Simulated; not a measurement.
# Ga14Bi2, PBE: a self-consistent calculation at fixed positions

Program: an electronic-structure code (development build), plane waves with its own PAW datasets. The cell is disordered. It was generated, and needn't be a real material.

## Input

Lengths are in Å, energies in eV and positions fractional. Keys for the starting density, mixing and convergence are left out.

```yaml
crystal:
  lattice:
    - [6.398493, -0.439289, -1.711455]
    - [-1.425627, 6.569384, -0.454329]
    - [1.353532, 0.04578, 8.153616]
  atoms:
    - { symbol: Ga, position: [0.339061, 0.133331, 0.163404] }
    - { symbol: Ga, position: [0.959802, 0.194408, 0.039585] }
    - { symbol: Ga, position: [0.858477, 0.899197, 0.778884] }
    - { symbol: Ga, position: [0.042047, 0.642713, 0.022834] }
    - { symbol: Ga, position: [0.677525, 0.32868, 0.395552] }
    - { symbol: Ga, position: [0.235829, 0.882826, 0.405354] }
    - { symbol: Ga, position: [0.076198, 0.463988, 0.315445] }
    - { symbol: Ga, position: [0.859094, 0.872658, 0.234117] }
    - { symbol: Ga, position: [0.447586, 0.043043, 0.70377] }
    - { symbol: Ga, position: [0.689313, 0.434637, 0.810128] }
    - { symbol: Ga, position: [0.296872, 0.411334, 0.898645] }
    - { symbol: Ga, position: [0.440224, 0.655544, 0.206381] }
    - { symbol: Ga, position: [0.096589, 0.172292, 0.599346] }
    - { symbol: Ga, position: [0.567021, 0.918179, 0.988966] }
    - { symbol: Bi, position: [0.063923, 0.599095, 0.658747] }
    - { symbol: Bi, position: [0.503321, 0.641654, 0.558447] }
kpoints:
  mp_grid: { grid: [3, 3, 3], shift: [0.5, 0.5, 0.0] }
magnetization:
  spin_polarized: false
scf:
  occupations: { method: fermi_dirac }
  lower_state_search: "off"
hamiltonian:
  pseudopotentials: { kind: paw }
  xc: pbe
basis:
  ecutwfc: 420
```

## Result

- Free energy: -77752.6781 eV per cell, -4859.5424 eV per atom (its zero depends on the PAW datasets)
- Energy extrapolated to zero smearing: -77752.5606 eV per cell
- Valence electrons: 212
- k-points at the start of the run: 14
- Spin: not polarised

Electrons near each atom are the smooth valence density's integral over a sphere (radii in Å: Ga 1.40, Bi 1.40). The spheres may overlap, only waves up to 11 Å⁻¹ are summed, and the values aren't ionic charges.

| Atom | Electrons |
|---|---|
| Ga 1 | 11.79 |
| Ga 2 | 11.93 |
| Ga 3 | 11.93 |
| Ga 4 | 11.86 |
| Ga 5 | 11.73 |
| Ga 6 | 11.97 |
| Ga 7 | 11.95 |
| Ga 8 | 11.78 |
| Ga 9 | 11.87 |
| Ga 10 | 11.88 |
| Ga 11 | 11.86 |
| Ga 12 | 11.91 |
| Ga 13 | 11.80 |
| Ga 14 | 11.91 |
| Bi 15 | 12.90 |
| Bi 16 | 12.90 |

Long-wave Fourier components of the smooth valence density, as its integral over the cell times exp(-iG·r), in electrons:

| h k l | d, Å | Re | Im |
|---|---|---|---|
| 0 0 1 | 8.162 | 5.48 | 1.91 |
| 0 1 0 | 6.471 | -4.67 | 8.10 |
| 1 0 0 | 6.375 | 5.74 | -13.5 |
| 0 1 -1 | 5.410 | 1.41 | -0.67 |
| 1 0 -1 | 5.361 | 12.1 | 10.3 |
| 1 -1 0 | 5.289 | -4.02 | 8.18 |
| 0 1 1 | 4.788 | 10.6 | -4.86 |
| 1 0 1 | 4.744 | -6.59 | 5.24 |
| 1 -1 -1 | 4.443 | 0.52 | 9.50 |
| 1 -1 1 | 4.434 | 9.72 | 20.6 |
| 0 0 2 | 4.081 | -11.3 | -6.87 |
| 1 1 0 | 4.041 | -8.94 | 0.62 |
| 1 1 -1 | 3.872 | -13.8 | 30.1 |
| 0 1 -2 | 3.664 | -8.45 | 11.8 |

This state isn't known to be the ground state.
